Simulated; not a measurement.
# Ba2YO6Re, PBE: a self-consistent calculation at fixed positions

Program: an electronic-structure code (development build), plane waves with its own PAW datasets. The cell is strained, with displaced atoms. It was generated, and needn't be a real material.

## Input

Lengths are in Å, energies in eV and positions fractional. Keys for the starting density, mixing and convergence are left out.

```yaml
crystal:
  lattice:
    - [0.02853, 4.262116, 4.060687]
    - [4.134747, -0.053069, 4.142286]
    - [4.225857, 4.434826, -0.14418]
  atoms:
    - { symbol: Ba, position: [0.261377, 0.283912, 0.211415] }
    - { symbol: Ba, position: [0.722718, 0.783421, 0.762821] }
    - { symbol: "Y", position: [0.497692, 0.501302, 0.520816] }
    - { symbol: O, position: [0.754691, 0.247355, 0.243767] }
    - { symbol: O, position: [0.290524, 0.71588, 0.252737] }
    - { symbol: O, position: [0.260154, 0.741382, 0.743156] }
    - { symbol: O, position: [0.780736, 0.273418, 0.726081] }
    - { symbol: O, position: [0.223068, 0.232558, 0.752704] }
    - { symbol: O, position: [0.720286, 0.762576, 0.258492] }
    - { symbol: Re, position: [0.006966, 0.951961, 0.026854] }
kpoints:
  mp_grid: { grid: [4, 4, 4], shift: [0.0, 0.0, 0.0] }
magnetization:
  spin_polarized: false
scf:
  occupations: { method: fermi_dirac }
  lower_state_search: "off"
hamiltonian:
  pseudopotentials: { kind: paw }
  xc: pbe
basis:
  ecutwfc: 420
```

## Result

- Free energy: -30028.0452 eV per cell, -3002.8045 eV per atom (its zero depends on the PAW datasets)
- Energy extrapolated to zero smearing: -30027.9313 eV per cell
- Valence electrons: 82
- k-points at the start of the run: 36
- Spin: not polarised

Electrons near each atom are the smooth valence density's integral over a sphere (radii in Å: Ba 1.40, Y 1.40, O 0.95, Re 1.40). The spheres may overlap, only waves up to 11 Å⁻¹ are summed, and the values aren't ionic charges.

| Atom | Electrons |
|---|---|
| Ba 1 | 7.37 |
| Ba 2 | 7.37 |
| Y 3 | 9.75 |
| O 4 | 5.61 |
| O 5 | 5.63 |
| O 6 | 5.75 |
| O 7 | 5.60 |
| O 8 | 5.61 |
| O 9 | 5.71 |
| Re 10 | 13.47 |

Long-wave Fourier components of the smooth valence density, as its integral over the cell times exp(-iG·r), in electrons:

| h k l | d, Å | Re | Im |
|---|---|---|---|
| 0 0 1 | 5.044 | 4.37 | -0.72 |
| 0 1 0 | 4.902 | 1.79 | 3.27 |
| 1 1 1 | 4.823 | 4.82 | 2.07 |
| 1 0 0 | 4.784 | 1.34 | -0.60 |
| 1 0 1 | 4.369 | 17.3 | -1.53 |
| 1 1 0 | 4.169 | 17.2 | 0.36 |
| 0 1 1 | 4.165 | 17.2 | 1.86 |
| 0 1 -1 | 3.099 | 10.9 | 2.19 |
| 1 1 2 | 3.057 | 11.1 | -1.06 |
| 1 -1 0 | 2.974 | 10.6 | 3.57 |
| 1 0 -1 | 2.967 | 10.5 | -2.11 |
| 2 1 1 | 2.940 | 11.8 | -0.46 |
| 1 2 1 | 2.926 | 9.75 | -2.46 |
| 1 0 2 | 2.676 | 2.51 | -1.92 |

This state isn't known to be the ground state.
